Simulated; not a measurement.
# Pt, PBE with spin-orbit coupling: a self-consistent calculation at fixed positions

Program: an electronic-structure code (development build), plane waves with its own PAW datasets. The cell matches entry 1011109 of the Crystallography Open Database, at 1.008 times its volume per atom.

## Input

Lengths are in Å, energies in eV and positions fractional. Keys for the starting density, mixing and convergence are left out.

```yaml
crystal:
  lattice:
    - [0.0, 1.974186, 1.974186]
    - [1.974186, 0.0, 1.974186]
    - [1.974186, 1.974186, 0.0]
  atoms:
    - { symbol: Pt, position: [0.0, 0.0, 0.0] }
kpoints:
  mp_grid: { grid: [8, 8, 8], shift: [0.0, 0.0, 0.0] }
magnetization:
  noncollinear: true
  spin_orbit: true
scf:
  occupations: { method: cold, width: 0.0197 }
hamiltonian:
  pseudopotentials: { kind: paw_fr }
  xc: pbe
basis:
  ecutwfc: 420
```

## Result

- Free energy: -12557.6198 eV per cell, -12557.6198 eV per atom (its zero depends on the PAW datasets)
- Energy extrapolated to zero smearing: -12557.6196 eV per cell
- Valence electrons: 18
- k-points at the start of the run: 29
- Spin: spinor wavefunctions, with every site's spin moment under 0.01 μB

Electrons near each atom are the smooth valence density's integral over a sphere (radii in Å: Pt 1.40). The spheres may overlap, only waves up to 11 Å⁻¹ are summed, and the values aren't ionic charges.

| Atom | Electrons |
|---|---|
| Pt 1 | 17.03 |

Long-wave Fourier components of the smooth valence density, as its integral over the cell times exp(-iG·r), in electrons:

| h k l | d, Å | Re | Im |
|---|---|---|---|
| 0 0 1 | 2.280 | 7.81 | 0.00 |
| 0 1 0 | 2.280 | 7.81 | 0.00 |
| 1 0 0 | 2.280 | 7.81 | 0.00 |
| 1 1 1 | 2.280 | 7.81 | 0.00 |
| 0 1 1 | 1.974 | 6.21 | 0.00 |
| 1 0 1 | 1.974 | 6.21 | 0.00 |
| 1 1 0 | 1.974 | 6.21 | 0.00 |
| 0 1 -1 | 1.396 | 2.69 | 0.00 |
| 1 0 -1 | 1.396 | 2.69 | 0.00 |
| 1 1 2 | 1.396 | 2.69 | 0.00 |
| 1 2 1 | 1.396 | 2.69 | 0.00 |
| 1 -1 0 | 1.396 | 2.69 | 0.00 |
| 2 1 1 | 1.396 | 2.69 | 0.00 |
| 0 1 2 | 1.190 | 1.43 | 0.00 |

A later search on this cell and these settings reached a state 6.1 meV per atom lower, so the state above isn't the ground state.
